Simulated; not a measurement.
# ZnRb, a composed functional: a self-consistent calculation at fixed positions

Program: an electronic-structure code (development build), plane waves with its own PAW datasets. The cell is a known structure type with other elements put in, at an estimated volume. It was generated, and needn't be a real material.

## Input

Lengths are in Å, energies in eV and positions fractional. Keys for the starting density, mixing and convergence are left out.

```yaml
crystal:
  lattice:
    - [3.974259, 0.0, 0.0]
    - [0.0, 3.974259, 0.0]
    - [0.0, 0.0, 3.974259]
  atoms:
    - { symbol: Zn, position: [0.5, 0.5, 0.5] }
    - { symbol: Rb, position: [0.0, 0.0, 0.0] }
kpoints:
  mp_grid: { grid: [5, 5, 5], shift: [0.0, 0.0, 0.0] }
magnetization:
  spin_polarized: false
scf:
  occupations: { method: fermi_dirac, width: 0.0468 }
  lower_state_search: "off"
hamiltonian:
  pseudopotentials: { kind: paw }
  xc: { exchange: b88, correlation: lda }
basis:
  ecutwfc: 420
```

## Result

- Free energy: -6683.4402 eV per cell, -3341.7201 eV per atom (its zero depends on the PAW datasets)
- Energy extrapolated to zero smearing: -6683.4345 eV per cell
- Valence electrons: 21
- k-points at the start of the run: 10
- Spin: not polarised

Electrons near each atom are the smooth valence density's integral over a sphere (radii in Å: Zn 1.40, Rb 1.40). The spheres may overlap, only waves up to 11 Å⁻¹ are summed, and the values aren't ionic charges.

| Atom | Electrons |
|---|---|
| Zn 1 | 10.99 |
| Rb 2 | 7.52 |

Long-wave Fourier components of the smooth valence density, as its integral over the cell times exp(-iG·r), in electrons:

| h k l | d, Å | Re | Im |
|---|---|---|---|
| 0 0 1 | 3.974 | -4.13 | 0.00 |
| 0 1 0 | 3.974 | -4.13 | 0.00 |
| 1 0 0 | 3.974 | -4.13 | 0.00 |
| 0 1 1 | 2.810 | 12.0 | 0.00 |
| 0 1 -1 | 2.810 | 12.0 | 0.00 |
| 1 0 1 | 2.810 | 12.0 | 0.00 |
| 1 0 -1 | 2.810 | 12.0 | 0.00 |
| 1 1 0 | 2.810 | 12.0 | 0.00 |
| 1 -1 0 | 2.810 | 12.0 | 0.00 |
| 1 1 1 | 2.295 | -4.42 | 0.00 |
| 1 1 -1 | 2.295 | -4.42 | 0.00 |
| 1 -1 1 | 2.295 | -4.42 | 0.00 |
| 1 -1 -1 | 2.295 | -4.42 | 0.00 |
| 0 0 2 | 1.987 | 8.18 | 0.00 |

This state isn't known to be the ground state.
